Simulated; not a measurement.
# P2I4, a composed functional: a self-consistent calculation at fixed positions

Program: an electronic-structure code (development build), plane waves with its own PAW datasets. The cell is strained, with displaced atoms. It was generated, and needn't be a real material.

## Input

Lengths are in Å, energies in eV and positions fractional. Keys for the starting density, mixing and convergence are left out.

```yaml
crystal:
  lattice:
    - [4.549132, -0.007354, -0.072949]
    - [1.015514, 7.14137, -0.003864]
    - [1.96775, 0.929261, 6.743031]
  atoms:
    - { symbol: P, position: [0.61549, 0.13776, 0.933136] }
    - { symbol: P, position: [0.390759, 0.843, 0.04859] }
    - { symbol: I, position: [0.433911, 0.218307, 0.667447] }
    - { symbol: I, position: [0.543664, 0.763615, 0.352467] }
    - { symbol: I, position: [0.168368, 0.309755, 0.203279] }
    - { symbol: I, position: [0.851075, 0.6897, 0.806021] }
kpoints:
  mp_grid: { grid: [3, 2, 2], shift: [0, 0, 0] }
magnetization:
  spin_polarized: false
scf:
  occupations: { method: fermi_dirac }
hamiltonian:
  pseudopotentials: { kind: paw }
  xc:
    exchange: pbe
    correlation: pbe
    exx: { coeff: 0.194, omega: 0.288 }
basis:
  ecutwfc: 420
```

## Result

The hybrid ran on the mesh above. Its free energy and density were then corrected to a 4×3×3 mesh, by adding the change that a PBE run showed between the two meshes.

- Free energy: -31577.4440 eV per cell, -5262.9073 eV per atom (its zero depends on the PAW datasets)
- Valence electrons: 78
- k-points at the start of the run: 8
- Spin: not polarised

Electrons near each atom are the smooth valence density's integral over a sphere (radii in Å: P 1.39, I 1.40). The spheres may overlap, only waves up to 11 Å⁻¹ are summed, and the values aren't ionic charges.

| Atom | Electrons |
|---|---|
| P 1 | 4.51 |
| P 2 | 4.34 |
| I 3 | 15.24 |
| I 4 | 15.12 |
| I 5 | 15.03 |
| I 6 | 15.06 |

Long-wave Fourier components of the smooth valence density, as its integral over the cell times exp(-iG·r), in electrons:

| h k l | d, Å | Re | Im |
|---|---|---|---|
| 0 1 0 | 7.075 | -2.02 | 0.51 |
| 0 0 1 | 6.772 | 0.56 | 1.10 |
| 0 1 1 | 5.269 | -1.33 | 1.32 |
| 0 1 -1 | 4.586 | -1.86 | -2.29 |
| 1 0 0 | 4.369 | -14.6 | -2.47 |
| 1 0 1 | 4.164 | -0.75 | 1.38 |
| 1 1 1 | 3.910 | -25.3 | 0.19 |
| 1 1 0 | 3.895 | -34.7 | 0.00 |
| 1 -1 0 | 3.561 | 13.6 | -0.44 |
| 0 2 0 | 3.537 | -39.7 | -2.70 |
| 0 0 2 | 3.386 | -23.3 | 2.57 |
| 1 -1 1 | 3.336 | 33.0 | -2.60 |
| 0 2 1 | 3.330 | 26.1 | 0.67 |
| 1 0 -1 | 3.320 | 24.5 | 0.15 |

This state isn't known to be the ground state.
